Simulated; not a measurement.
# Cr2F11Ba2Rb, a composed functional: a self-consistent calculation at fixed positions

Program: an electronic-structure code (development build), plane waves with its own PAW datasets. The cell is a known structure type with other elements put in, then strained and with its atoms displaced. It was generated, and needn't be a real material.

## Input

Lengths are in Å, energies in eV and positions fractional. Keys for the starting density, mixing and convergence are left out.

```yaml
crystal:
  lattice:
    - [-0.070825, 6.058611, -0.041438]
    - [6.099889, -0.070825, 0.015256]
    - [2.995512, 3.045554, -7.151808]
  atoms:
    - { symbol: Cr, position: [0.61037, 0.632503, 0.769022] }
    - { symbol: Cr, position: [0.368107, 0.353862, 0.226296] }
    - { symbol: F, position: [0.565191, 0.564094, 0.27123] }
    - { symbol: F, position: [0.557439, 0.158022, 0.257889] }
    - { symbol: F, position: [0.165884, 0.114023, 0.290221] }
    - { symbol: F, position: [0.134645, 0.608043, 0.25481] }
    - { symbol: F, position: [0.448474, 0.838691, 0.722144] }
    - { symbol: F, position: [0.419004, 0.394961, 0.744383] }
    - { symbol: F, position: [0.856904, 0.406232, 0.708841] }
    - { symbol: F, position: [0.857197, 0.861237, 0.733192] }
    - { symbol: F, position: [0.235924, 0.245802, 0.490844] }
    - { symbol: F, position: [0.763487, 0.7456, 0.466886] }
    - { symbol: F, position: [0.464432, 0.490444, 0.007378] }
    - { symbol: Ba, position: [0.738955, 0.26598, 0.509207] }
    - { symbol: Ba, position: [0.265507, 0.731458, 0.496914] }
    - { symbol: Rb, position: [0.996047, 0.99828, 0.968612] }
kpoints:
  mp_grid: { grid: [3, 3, 3], shift: [0.0, 0.0, 0.0] }
magnetization:
  spin_polarized: false
scf:
  occupations: { method: fermi_dirac, width: 0.1033 }
  lower_state_search: "off"
hamiltonian:
  pseudopotentials: { kind: paw }
  xc:
    exchange: { pbe: { weight: 1.0, kappa: 0.471, mu: 0.2001 } }
    correlation: lda
basis:
  ecutwfc: 420
```

## Result

- Free energy: -31008.6419 eV per cell, -1938.0401 eV per atom (its zero depends on the PAW datasets)
- Energy extrapolated to zero smearing: -31008.4644 eV per cell
- Valence electrons: 134
- k-points at the start of the run: 14
- Spin: not polarised

Electrons near each atom are the smooth valence density's integral over a sphere (radii in Å: Cr 1.40, F 0.96, Ba 1.40, Rb 1.40). The spheres may overlap, only waves up to 11 Å⁻¹ are summed, and the values aren't ionic charges.

| Atom | Electrons |
|---|---|
| Cr 1 | 15.39 |
| Cr 2 | 16.67 |
| F 3 | 6.74 |
| F 4 | 6.82 |
| F 5 | 6.84 |
| F 6 | 6.69 |
| F 7 | 6.87 |
| F 8 | 6.74 |
| F 9 | 6.73 |
| F 10 | 6.74 |
| F 11 | 6.75 |
| F 12 | 6.69 |
| F 13 | 7.02 |
| Ba 14 | 7.38 |
| Ba 15 | 7.35 |
| Rb 16 | 7.43 |

Long-wave Fourier components of the smooth valence density, as its integral over the cell times exp(-iG·r), in electrons:

| h k l | d, Å | Re | Im |
|---|---|---|---|
| 0 0 1 | 7.138 | -18.9 | -0.41 |
| 0 1 0 | 5.618 | -22.3 | -1.09 |
| 1 0 1 | 5.604 | -28.4 | -0.82 |
| 0 1 1 | 5.598 | -22.8 | 0.65 |
| 1 0 0 | 5.548 | -25.1 | -3.00 |
| 1 -1 0 | 4.348 | 38.4 | -1.89 |
| 1 1 1 | 4.248 | 36.8 | 9.04 |
| 1 0 2 | 3.768 | 21.2 | 2.20 |
| 0 1 -1 | 3.761 | 18.5 | -0.56 |
| 0 1 2 | 3.743 | 11.6 | 3.80 |
| 1 -1 1 | 3.736 | 2.81 | 1.78 |
| 1 0 -1 | 3.717 | 20.3 | -2.53 |
| 1 -1 -1 | 3.691 | 18.8 | 1.39 |
| 1 1 2 | 3.661 | 13.8 | -1.57 |

This state isn't known to be the ground state.
